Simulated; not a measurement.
# PSn, PBE: a self-consistent calculation at fixed positions

Program: an electronic-structure code (development build), plane waves with its own PAW datasets. The cell is a known structure type with other elements put in, then strained and with its atoms displaced. It was generated, and needn't be a real material.

## Input

Lengths are in Å, energies in eV and positions fractional. Keys for the starting density, mixing and convergence are left out.

```yaml
crystal:
  lattice:
    - [-0.065499, 3.124598, 2.798135]
    - [3.023471, -0.019711, 2.752347]
    - [3.014744, 3.070083, -0.010984]
  atoms:
    - { symbol: P, position: [0.268098, 0.271577, 0.247681] }
    - { symbol: Sn, position: [0.017713, 0.999922, 0.998928] }
kpoints:
  mp_grid: { grid: [5, 5, 5], shift: [0.5, 0.5, 0.0] }
magnetization:
  spin_polarized: false
scf:
  occupations: { method: fermi_dirac }
  lower_state_search: "off"
hamiltonian:
  pseudopotentials: { kind: paw }
  xc: pbe
basis:
  ecutwfc: 420
```

## Result

- Free energy: -6779.3996 eV per cell, -3389.6998 eV per atom (its zero depends on the PAW datasets)
- Energy extrapolated to zero smearing: -6779.3774 eV per cell
- Valence electrons: 19
- k-points at the start of the run: 63
- Spin: not polarised

Electrons near each atom are the smooth valence density's integral over a sphere (radii in Å: P 1.39, Sn 1.40). The spheres may overlap, only waves up to 11 Å⁻¹ are summed, and the values aren't ionic charges.

| Atom | Electrons |
|---|---|
| P 1 | 4.53 |
| Sn 2 | 12.31 |

Long-wave Fourier components of the smooth valence density, as its integral over the cell times exp(-iG·r), in electrons:

| h k l | d, Å | Re | Im |
|---|---|---|---|
| 1 0 0 | 3.491 | 8.81 | -3.37 |
| 0 1 0 | 3.417 | 8.67 | -2.29 |
| 0 0 1 | 3.412 | 9.01 | -2.24 |
| 1 1 1 | 3.393 | 9.42 | 1.29 |
| 1 0 1 | 3.106 | 6.43 | -0.68 |
| 0 1 1 | 3.051 | 6.43 | 0.28 |
| 1 1 0 | 2.780 | 6.14 | -0.48 |
| 1 -1 0 | 2.203 | 6.55 | -0.64 |
| 1 1 2 | 2.151 | 6.29 | -0.68 |
| 2 1 1 | 2.084 | 5.80 | -1.32 |
| 1 0 -1 | 2.075 | 5.86 | -0.69 |
| 0 1 -1 | 2.060 | 5.80 | -0.09 |
| 1 2 1 | 2.035 | 5.63 | -0.67 |
| 2 0 1 | 1.872 | 4.65 | -0.90 |

This state isn't known to be the ground state.
